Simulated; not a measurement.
# Nb4Li4S8, r2SCAN: a self-consistent calculation at fixed positions

Program: an electronic-structure code (development build), plane waves with its own PAW datasets. The cell is a known structure type with other elements put in, at an estimated volume. It was generated, and needn't be a real material.

## Input

Lengths are in Å, energies in eV and positions fractional. Keys for the starting density, mixing and convergence are left out.

```yaml
crystal:
  lattice:
    - [3.820577, 5.609856, 0.0]
    - [-3.24669, 5.609856, 0.0]
    - [0.102959, 0.238661, 6.338262]
  atoms:
    - { symbol: Nb, position: [0.506, 0.2282, 0.5138] }
    - { symbol: Nb, position: [0.494, 0.7718, 0.4862] }
    - { symbol: Li, position: [0.03, 0.7181, 0.013] }
    - { symbol: Li, position: [0.97, 0.2819, 0.987] }
    - { symbol: Nb, position: [0.9187, 0.8064, 0.4977] }
    - { symbol: Nb, position: [0.0813, 0.1936, 0.5023] }
    - { symbol: S, position: [0.1033, 0.4336, 0.7569] }
    - { symbol: S, position: [0.8967, 0.5664, 0.2431] }
    - { symbol: S, position: [0.6638, 0.899, 0.7863] }
    - { symbol: S, position: [0.3362, 0.101, 0.2137] }
    - { symbol: S, position: [0.1349, 0.8809, 0.771] }
    - { symbol: S, position: [0.8651, 0.1191, 0.229] }
    - { symbol: S, position: [0.6979, 0.3757, 0.7441] }
    - { symbol: S, position: [0.3021, 0.6243, 0.2559] }
    - { symbol: Li, position: [0.537, 0.1986, 0.009] }
    - { symbol: Li, position: [0.463, 0.8014, 0.991] }
kpoints:
  mp_grid: { grid: [3, 3, 3], shift: [0.0, 0.0, 0.5] }
magnetization:
  spin_polarized: false
scf:
  occupations: { method: fermi_dirac }
  lower_state_search: "off"
hamiltonian:
  pseudopotentials: { kind: paw }
  xc: r2scan
basis:
  ecutwfc: 500
```

## Result

- Free energy: -26338.6272 eV per cell, -1646.1642 eV per atom (its zero depends on the PAW datasets)
- Energy extrapolated to zero smearing: -26338.5217 eV per cell
- Valence electrons: 112
- k-points at the start of the run: 14
- Spin: not polarised

Electrons near each atom are the smooth valence density's integral over a sphere (radii in Å: Nb 1.40, Li 1.40, S 1.32). The spheres may overlap, only waves up to 11 Å⁻¹ are summed, and the values aren't ionic charges.

| Atom | Electrons |
|---|---|
| Nb 1 | 11.23 |
| Nb 2 | 11.23 |
| Li 3 | 3.62 |
| Li 4 | 3.62 |
| Nb 5 | 11.51 |
| Nb 6 | 11.51 |
| S 7 | 5.56 |
| S 8 | 5.56 |
| S 9 | 5.63 |
| S 10 | 5.63 |
| S 11 | 5.52 |
| S 12 | 5.52 |
| S 13 | 5.46 |
| S 14 | 5.46 |
| Li 15 | 3.23 |
| Li 16 | 3.23 |

Long-wave Fourier components of the smooth valence density, as the integral over the cell of the density times exp(-iG·r), in electrons:

| h k l | d, Å | Re | Im |
|---|---|---|---|
| 0 0 1 | 6.338 | -29.8 | 0.00 |
| 1 0 0 | 6.113 | 3.42 | 0.00 |
| 0 1 0 | 5.841 | 10.1 | 0.00 |
| 1 1 0 | 5.606 | -5.96 | 0.00 |
| 1 0 1 | 4.474 | -1.03 | 0.00 |
| 1 0 -1 | 4.330 | 6.00 | 0.00 |
| 0 1 1 | 4.312 | -5.48 | 0.00 |
| 1 1 1 | 4.280 | 1.95 | 0.00 |
| 0 1 -1 | 4.279 | -7.20 | 0.00 |
| 1 1 -1 | 4.123 | 4.10 | 0.00 |
| 1 -1 0 | 3.529 | -0.25 | 0.00 |
| 2 1 0 | 3.374 | -6.88 | 0.00 |
| 1 2 0 | 3.236 | -1.43 | 0.00 |
| 0 0 2 | 3.169 | 13.4 | 0.00 |

This state isn't known to be the ground state.
